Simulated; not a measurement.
# Cs2InNaF6, PBE: a self-consistent calculation at fixed positions

Program: an electronic-structure code (development build), plane waves with its own PAW datasets. The cell is strained, with displaced atoms. It was generated, and needn't be a real material.

## Input

Lengths are in Å, energies in eV and positions fractional. Keys for the starting density, mixing and convergence are left out.

```yaml
crystal:
  lattice:
    - [-0.021042, 4.371377, 4.435555]
    - [4.459296, -0.077714, 4.492227]
    - [4.429594, 4.398347, -0.048012]
  atoms:
    - { symbol: Cs, position: [0.223478, 0.27017, 0.269472] }
    - { symbol: Cs, position: [0.745231, 0.751543, 0.753257] }
    - { symbol: In, position: [0.021996, 0.989406, 0.979044] }
    - { symbol: Na, position: [0.470559, 0.530503, 0.488966] }
    - { symbol: F, position: [0.759465, 0.240431, 0.218301] }
    - { symbol: F, position: [0.200639, 0.758355, 0.251942] }
    - { symbol: F, position: [0.215407, 0.796126, 0.755807] }
    - { symbol: F, position: [0.769275, 0.241254, 0.764643] }
    - { symbol: F, position: [0.215528, 0.225747, 0.776392] }
    - { symbol: F, position: [0.764431, 0.784989, 0.225248] }
kpoints:
  mp_grid: { grid: [4, 4, 4], shift: [0.0, 0.5, 0.0] }
magnetization:
  spin_polarized: false
scf:
  occupations: { method: fermi_dirac }
  lower_state_search: "off"
hamiltonian:
  pseudopotentials: { kind: paw }
  xc: pbe
basis:
  ecutwfc: 420
```

## Result

- Free energy: -23285.5925 eV per cell, -2328.5593 eV per atom (its zero depends on the PAW datasets)
- Energy extrapolated to zero smearing: -23285.5925 eV per cell
- Valence electrons: 82
- k-points at the start of the run: 32
- Spin: not polarised

Electrons near each atom are the smooth valence density's integral over a sphere (radii in Å: Cs 1.40, In 1.40, Na 1.40, F 0.96). The spheres may overlap, only waves up to 11 Å⁻¹ are summed, and the values aren't ionic charges.

| Atom | Electrons |
|---|---|
| Cs 1 | 6.71 |
| Cs 2 | 6.71 |
| In 3 | 12.19 |
| Na 4 | 8.27 |
| F 5 | 6.69 |
| F 6 | 6.74 |
| F 7 | 6.80 |
| F 8 | 6.71 |
| F 9 | 6.76 |
| F 10 | 6.71 |

Long-wave Fourier components of the smooth valence density, as its integral over the cell times exp(-iG·r), in electrons:

| h k l | d, Å | Re | Im |
|---|---|---|---|
| 0 1 0 | 5.208 | 7.31 | 1.78 |
| 0 0 1 | 5.161 | 5.94 | 0.85 |
| 1 0 0 | 5.120 | 9.87 | -2.08 |
| 1 1 1 | 5.088 | 9.88 | 0.35 |
| 1 1 0 | 4.487 | 19.9 | -0.66 |
| 0 1 1 | 4.455 | 19.8 | 1.68 |
| 1 0 1 | 4.423 | 19.4 | 3.81 |
| 0 1 -1 | 3.187 | 10.2 | -4.78 |
| 1 2 1 | 3.164 | 10.9 | 0.74 |
| 1 0 -1 | 3.159 | 10.0 | 0.75 |
| 1 -1 0 | 3.157 | 10.2 | 0.00 |
| 1 1 2 | 3.121 | 10.2 | 0.57 |
| 2 1 1 | 3.113 | 11.0 | 0.48 |
| 1 2 0 | 2.722 | -3.33 | 0.81 |

This state isn't known to be the ground state.
